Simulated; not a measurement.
# SnRb2Yb6, a composed functional: a self-consistent calculation at fixed positions

Program: an electronic-structure code (development build), plane waves with its own PAW datasets. The cell is a known structure type with other elements put in, at an estimated volume. It was generated, and needn't be a real material.

## Input

Lengths are in Å, energies in eV and positions fractional. Keys for the starting density, mixing and convergence are left out.

```yaml
crystal:
  lattice:
    - [0.0, 5.124435, 5.124435]
    - [5.124435, 0.0, 5.124435]
    - [5.124435, 5.124435, 0.0]
  atoms:
    - { symbol: Sn, position: [0.0, 0.0, 0.0] }
    - { symbol: Rb, position: [0.25, 0.25, 0.25] }
    - { symbol: Rb, position: [0.75, 0.75, 0.75] }
    - { symbol: Yb, position: [0.755, 0.245, 0.245] }
    - { symbol: Yb, position: [0.245, 0.755, 0.245] }
    - { symbol: Yb, position: [0.245, 0.755, 0.755] }
    - { symbol: Yb, position: [0.755, 0.245, 0.755] }
    - { symbol: Yb, position: [0.245, 0.245, 0.755] }
    - { symbol: Yb, position: [0.755, 0.755, 0.245] }
kpoints:
  mp_grid: { grid: [3, 3, 3], shift: [0.0, 0.0, 0.0] }
magnetization:
  spin_polarized: false
scf:
  occupations: { method: gaussian, width: 0.0126 }
  lower_state_search: "off"
hamiltonian:
  pseudopotentials: { kind: paw }
  xc:
    exchange: { pbe: { weight: 1.0, kappa: 1.163, mu: 0.2157 } }
    correlation: pbesol
basis:
  ecutwfc: 420
```

## Result

- Free energy: -95443.8730 eV per cell, -10604.8748 eV per atom (its zero depends on the PAW datasets)
- Energy extrapolated to zero smearing: -95443.8724 eV per cell
- Valence electrons: 176
- k-points at the start of the run: 4
- Spin: not polarised

Electrons near each atom are the smooth valence density's integral over a sphere (radii in Å: Sn 1.40, Rb 1.40, Yb 1.40). The spheres may overlap, only waves up to 11 Å⁻¹ are summed, and the values aren't ionic charges.

| Atom | Electrons |
|---|---|
| Sn 1 | 13.36 |
| Rb 2 | 7.57 |
| Rb 3 | 7.57 |
| Yb 4 | 22.23 |
| Yb 5 | 22.23 |
| Yb 6 | 22.23 |
| Yb 7 | 22.23 |
| Yb 8 | 22.23 |
| Yb 9 | 22.23 |

Long-wave Fourier components of the smooth valence density, as its integral over the cell times exp(-iG·r), in electrons:

| h k l | d, Å | Re | Im |
|---|---|---|---|
| 0 0 1 | 5.917 | 16.1 | 0.00 |
| 0 1 0 | 5.917 | 16.1 | 0.00 |
| 1 0 0 | 5.917 | 16.1 | 0.00 |
| 1 1 1 | 5.917 | 16.1 | 0.00 |
| 0 1 1 | 5.124 | 39.6 | 0.00 |
| 1 0 1 | 5.124 | 39.6 | 0.00 |
| 1 1 0 | 5.124 | 39.6 | 0.00 |
| 0 1 -1 | 3.623 | -16.3 | 0.00 |
| 1 0 -1 | 3.623 | -16.3 | 0.00 |
| 1 1 2 | 3.623 | -16.3 | 0.00 |
| 1 2 1 | 3.623 | -16.3 | 0.00 |
| 1 -1 0 | 3.623 | -16.3 | 0.00 |
| 2 1 1 | 3.623 | -16.3 | 0.00 |
| 0 1 2 | 3.090 | 7.32 | 0.00 |

This state isn't known to be the ground state.
